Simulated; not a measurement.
# Sn2K2Ca2, a composed functional: a self-consistent calculation at fixed positions

Program: an electronic-structure code (development build), plane waves with its own PAW datasets. The cell is a known structure type with other elements put in, at an estimated volume. It was generated, and needn't be a real material.

## Input

Lengths are in Å, energies in eV and positions fractional. Keys for the starting density, mixing and convergence are left out.

```yaml
crystal:
  lattice:
    - [5.047526, 0.0, 0.0]
    - [0.0, 5.047526, 0.0]
    - [0.0, 0.0, 8.441399]
  atoms:
    - { symbol: Sn, position: [0.25, 0.25, 0.7285] }
    - { symbol: Sn, position: [0.75, 0.75, 0.2715] }
    - { symbol: K, position: [0.75, 0.25, 0.5] }
    - { symbol: K, position: [0.25, 0.75, 0.5] }
    - { symbol: Ca, position: [0.25, 0.25, 0.1678] }
    - { symbol: Ca, position: [0.75, 0.75, 0.8322] }
kpoints:
  mp_grid: { grid: [2, 2, 1], shift: [0, 0, 0] }
magnetization:
  spin_polarized: false
scf:
  occupations: { method: fermi_dirac }
hamiltonian:
  pseudopotentials: { kind: paw }
  xc:
    exchange: pbe
    correlation: pbe
    exx: { coeff: 0.136, omega: 0.215 }
basis:
  ecutwfc: 420
```

## Result

The hybrid ran on the mesh above. Its free energy and density were then corrected to a 4×4×2 mesh, by adding the change that a PBE run showed between the two meshes.

- Free energy: -18763.2631 eV per cell, -3127.2105 eV per atom (its zero depends on the PAW datasets)
- Valence electrons: 66
- k-points at the start of the run: 3
- Spin: not polarised

Electrons near each atom are the smooth valence density's integral over a sphere (radii in Å: Sn 1.40, K 1.40, Ca 1.40). The spheres may overlap, only waves up to 11 Å⁻¹ are summed, and the values aren't ionic charges.

| Atom | Electrons |
|---|---|
| Sn 1 | 12.24 |
| Sn 2 | 12.24 |
| K 3 | 7.98 |
| K 4 | 7.98 |
| Ca 5 | 8.24 |
| Ca 6 | 8.24 |

Long-wave Fourier components of the smooth valence density, as its integral over the cell times exp(-iG·r), in electrons:

| h k l | d, Å | Re | Im |
|---|---|---|---|
| 0 0 1 | 8.441 | -10.9 | 0.00 |
| 0 1 1 | 4.332 | 8.79 | 0.00 |
| 0 1 -1 | 4.332 | -8.79 | 0.00 |
| 1 0 1 | 4.332 | 8.79 | 0.00 |
| 1 0 -1 | 4.332 | -8.79 | 0.00 |
| 0 0 2 | 4.221 | -14.4 | 0.00 |
| 1 1 0 | 3.569 | -19.6 | 0.00 |
| 1 -1 0 | 3.569 | 19.6 | 0.00 |
| 1 1 1 | 3.287 | -14.3 | 0.00 |
| 1 1 -1 | 3.287 | -14.3 | 0.00 |
| 1 -1 1 | 3.287 | 14.3 | 0.00 |
| 1 -1 -1 | 3.287 | 14.3 | 0.00 |
| 0 1 2 | 3.238 | -14.8 | 0.00 |
| 0 1 -2 | 3.238 | 14.8 | 0.00 |

This state isn't known to be the ground state.
